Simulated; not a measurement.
# Ho4Ge8Ir4, a composed functional: a self-consistent calculation at fixed positions

Program: an electronic-structure code (development build), plane waves with its own PAW datasets. The cell matches entry 1526087 of the Crystallography Open Database, at 1.035 times its volume per atom.

## Input

Lengths are in Å, energies in eV and positions fractional. Keys for the starting density, mixing and convergence are left out.

```yaml
crystal:
  lattice:
    - [0.0, 0.0, 8.913172]
    - [4.28868, 0.0, 0.0]
    - [2.14434, 8.076171, -4.456586]
  atoms:
    - { symbol: Ho, position: [0.2543, 0.0, 0.0] }
    - { symbol: Ho, position: [0.7457, 0.0, 0.0] }
    - { symbol: Ge, position: [0.0866, 0.4134, 0.1732] }
    - { symbol: Ge, position: [0.9134, 0.5866, 0.8268] }
    - { symbol: Ge, position: [0.5768, 0.4232, 0.1536] }
    - { symbol: Ge, position: [0.4232, 0.5768, 0.8464] }
    - { symbol: Ho, position: [0.7176, 0.7824, 0.4352] }
    - { symbol: Ho, position: [0.2824, 0.2176, 0.5648] }
    - { symbol: Ge, position: [0.6371, 0.2059, 0.5882] }
    - { symbol: Ge, position: [0.0489, 0.7941, 0.4118] }
    - { symbol: Ge, position: [0.3629, 0.7941, 0.4118] }
    - { symbol: Ge, position: [0.9511, 0.2059, 0.5882] }
    - { symbol: Ir, position: [0.3761, 0.3554, 0.2892] }
    - { symbol: Ir, position: [0.0869, 0.6446, 0.7108] }
    - { symbol: Ir, position: [0.6239, 0.6446, 0.7108] }
    - { symbol: Ir, position: [0.9131, 0.3554, 0.2892] }
kpoints:
  mp_grid: { grid: [3, 4, 3], shift: [0.0, 0.5, 0.5] }
magnetization:
  spin_polarized: false
scf:
  occupations: { method: methfessel_paxton, width: 0.1829 }
  lower_state_search: "off"
hamiltonian:
  pseudopotentials: { kind: paw }
  xc: { exchange: { b88: 0.56, slater: 0.44 }, correlation: lyp }
basis:
  ecutwfc: 420
```

## Result

- Free energy: -125925.1390 eV per cell, -7870.3212 eV per atom (its zero depends on the PAW datasets)
- Energy extrapolated to zero smearing: -125925.0060 eV per cell
- Valence electrons: 264
- k-points at the start of the run: 12
- Spin: not polarised

Electrons near each atom are the smooth valence density's integral over a sphere (radii in Å: Ho 1.40, Ge 1.40, Ir 1.40). The spheres may overlap, only waves up to 11 Å⁻¹ are summed, and the values aren't ionic charges.

| Atom | Electrons |
|---|---|
| Ho 1 | 18.86 |
| Ho 2 | 18.86 |
| Ge 3 | 13.43 |
| Ge 4 | 13.43 |
| Ge 5 | 13.07 |
| Ge 6 | 13.07 |
| Ho 7 | 19.11 |
| Ho 8 | 19.11 |
| Ge 9 | 13.32 |
| Ge 10 | 13.32 |
| Ge 11 | 13.32 |
| Ge 12 | 13.32 |
| Ir 13 | 16.29 |
| Ir 14 | 16.29 |
| Ir 15 | 16.29 |
| Ir 16 | 16.29 |

Long-wave Fourier components of the smooth valence density, as its integral over the cell times exp(-iG·r), in electrons:

| h k l | d, Å | Re | Im |
|---|---|---|---|
| 0 0 1 | 8.076 | -29.8 | 0.00 |
| 1 0 0 | 7.804 | 2.63 | 0.00 |
| 1 0 -1 | 7.804 | 2.63 | 0.00 |
| 1 0 1 | 4.609 | -10.6 | 0.00 |
| 1 0 -2 | 4.609 | -10.6 | 0.00 |
| 2 0 -1 | 4.457 | -23.2 | 0.00 |
| 0 1 0 | 4.145 | -19.4 | 0.00 |
| 0 1 1 | 4.145 | -19.4 | 0.00 |
| 0 0 2 | 4.038 | 9.29 | 0.00 |
| 2 0 0 | 3.902 | -11.6 | 0.00 |
| 2 0 -2 | 3.902 | -11.6 | 0.00 |
| 1 1 0 | 3.865 | -13.9 | 0.00 |
| 1 -1 -1 | 3.865 | -13.9 | 0.00 |
| 1 1 1 | 3.486 | 10.4 | 0.00 |

This state isn't known to be the ground state.
